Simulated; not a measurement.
# Lu2K2S4, a composed functional: a self-consistent calculation at fixed positions

Program: an electronic-structure code (development build), plane waves with its own PAW datasets. The cell is strained, with displaced atoms. It was generated, and needn't be a real material.

## Input

Lengths are in Å, energies in eV and positions fractional. Keys for the starting density, mixing and convergence are left out.

```yaml
crystal:
  lattice:
    - [5.87345, 3.38899, 0.002668]
    - [-1.957628, 3.388664, -0.001487]
    - [1.961652, 1.128707, 7.225275]
  atoms:
    - { symbol: Lu, position: [0.992241, 0.488896, 0.51668] }
    - { symbol: Lu, position: [0.528718, 0.975649, 0.480677] }
    - { symbol: K, position: [0.992709, 0.012335, 0.995584] }
    - { symbol: K, position: [0.496721, 0.476359, 0.001879] }
    - { symbol: S, position: [0.281761, 0.489709, 0.721766] }
    - { symbol: S, position: [0.781902, 0.010684, 0.703087] }
    - { symbol: S, position: [0.248074, 0.974831, 0.309784] }
    - { symbol: S, position: [0.717216, 0.525523, 0.315833] }
kpoints:
  mp_grid: { grid: [2, 3, 2], shift: [0, 0, 0] }
magnetization:
  spin_polarized: false
scf:
  occupations: { method: gaussian, width: 0.0335 }
hamiltonian:
  pseudopotentials: { kind: paw }
  xc:
    exchange: pbe
    correlation: pbe
    exx: { coeff: 0.379, omega: 0.213 }
basis:
  ecutwfc: 420
```

## Result

The hybrid ran on the mesh above. Its free energy and density were then corrected to a 3×5×3 mesh, by adding the change that a PBE run showed between the two meshes.

- Free energy: -36169.5661 eV per cell, -4521.1958 eV per atom (its zero depends on the PAW datasets)
- Valence electrons: 92
- k-points at the start of the run: 8
- Spin: not polarised

Electrons near each atom are the smooth valence density's integral over a sphere (radii in Å: Lu 1.40, K 1.40, S 1.32). The spheres may overlap, only waves up to 11 Å⁻¹ are summed, and the values aren't ionic charges.

| Atom | Electrons |
|---|---|
| Lu 1 | 22.81 |
| Lu 2 | 22.99 |
| K 3 | 7.88 |
| K 4 | 7.89 |
| S 5 | 5.40 |
| S 6 | 5.53 |
| S 7 | 5.46 |
| S 8 | 5.62 |

Long-wave Fourier components of the smooth valence density, as its integral over the cell times exp(-iG·r), in electrons:

| h k l | d, Å | Re | Im |
|---|---|---|---|
| 0 0 1 | 7.224 | -36.5 | 0.33 |
| 1 0 0 | 6.470 | -0.71 | 5.06 |
| 1 0 1 | 5.750 | 0.26 | 0.57 |
| 1 0 -1 | 4.231 | -0.41 | -10.5 |
| 0 1 0 | 3.913 | -0.10 | 0.97 |
| 1 0 2 | 3.654 | 0.89 | -3.64 |
| 0 0 2 | 3.612 | 37.1 | 2.63 |
| 0 1 -1 | 3.442 | -1.98 | 0.93 |
| 0 1 1 | 3.440 | 1.88 | -7.15 |
| 2 0 1 | 3.350 | -24.7 | 5.18 |
| 1 -1 0 | 3.349 | -22.3 | 6.42 |
| 1 1 0 | 3.348 | -23.2 | -1.00 |
| 1 -1 1 | 3.237 | 34.1 | -4.53 |
| 2 0 0 | 3.235 | 33.8 | -2.77 |

This state isn't known to be the ground state.
